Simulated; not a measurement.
# NiCr2S4, PBE: a self-consistent calculation at fixed positions

Program: an electronic-structure code (development build), plane waves with its own PAW datasets. The cell is strained, with displaced atoms. It was generated, and needn't be a real material.

## Input

Lengths are in Å, energies in eV and positions fractional. Keys for the starting density, mixing and convergence are left out.

```yaml
crystal:
  lattice:
    - [0.005354, 3.399097, -0.036447]
    - [5.981658, 0.009299, 0.056932]
    - [-2.938743, 1.754408, -5.620153]
  atoms:
    - { symbol: Ni, position: [0.501845, 0.490474, 0.996419] }
    - { symbol: Cr, position: [0.240841, 0.7618, 0.511361] }
    - { symbol: Cr, position: [0.765165, 0.232802, 0.482789] }
    - { symbol: S, position: [0.867054, 0.479594, 0.253995] }
    - { symbol: S, position: [0.1332, 0.521214, 0.738665] }
    - { symbol: S, position: [0.392417, 0.936411, 0.228293] }
    - { symbol: S, position: [0.629193, 0.059691, 0.756252] }
kpoints:
  mp_grid: { grid: [6, 4, 3], shift: [0.0, 0.5, 0.5] }
magnetization:
  spin_polarized: false
scf:
  occupations: { method: fermi_dirac }
  lower_state_search: "off"
hamiltonian:
  pseudopotentials: { kind: paw }
  xc: pbe
basis:
  ecutwfc: 420
```

## Result

- Free energy: -16205.8435 eV per cell, -2315.1205 eV per atom (its zero depends on the PAW datasets)
- Energy extrapolated to zero smearing: -16205.6546 eV per cell
- Valence electrons: 70
- k-points at the start of the run: 36
- Spin: not polarised

Electrons near each atom are the smooth valence density's integral over a sphere (radii in Å: Ni 1.38, Cr 1.40, S 1.32). The spheres may overlap, only waves up to 11 Å⁻¹ are summed, and the values aren't ionic charges.

| Atom | Electrons |
|---|---|
| Ni 1 | 17.80 |
| Cr 2 | 13.42 |
| Cr 3 | 13.40 |
| S 4 | 5.44 |
| S 5 | 5.42 |
| S 6 | 5.34 |
| S 7 | 5.40 |

Long-wave Fourier components of the smooth valence density, as the integral over the cell of the density times exp(-iG·r), in electrons:

| h k l | d, Å | Re | Im |
|---|---|---|---|
| 0 0 1 | 5.573 | -7.52 | -0.05 |
| 0 1 -1 | 5.272 | -17.3 | -0.55 |
| 0 1 0 | 5.269 | -14.5 | -0.81 |
| 1 0 1 | 3.270 | -14.0 | 0.02 |
| 1 0 0 | 3.232 | -12.9 | 0.42 |
| 0 1 -2 | 3.157 | -15.5 | 0.02 |
| 0 1 1 | 3.155 | -15.2 | -1.12 |
| 0 2 -1 | 2.991 | 27.2 | 1.74 |
| 1 1 0 | 2.959 | 26.9 | 0.75 |
| 1 -1 1 | 2.951 | 26.6 | -1.00 |
| 0 0 2 | 2.786 | 21.6 | 0.58 |
| 0 2 -2 | 2.636 | -11.3 | 1.43 |
| 0 2 0 | 2.635 | 2.64 | 1.00 |
| 1 1 1 | 2.633 | -11.1 | 0.58 |

This state isn't known to be the ground state. Spin polarisation was switched off, and a magnetic state may lie much lower.
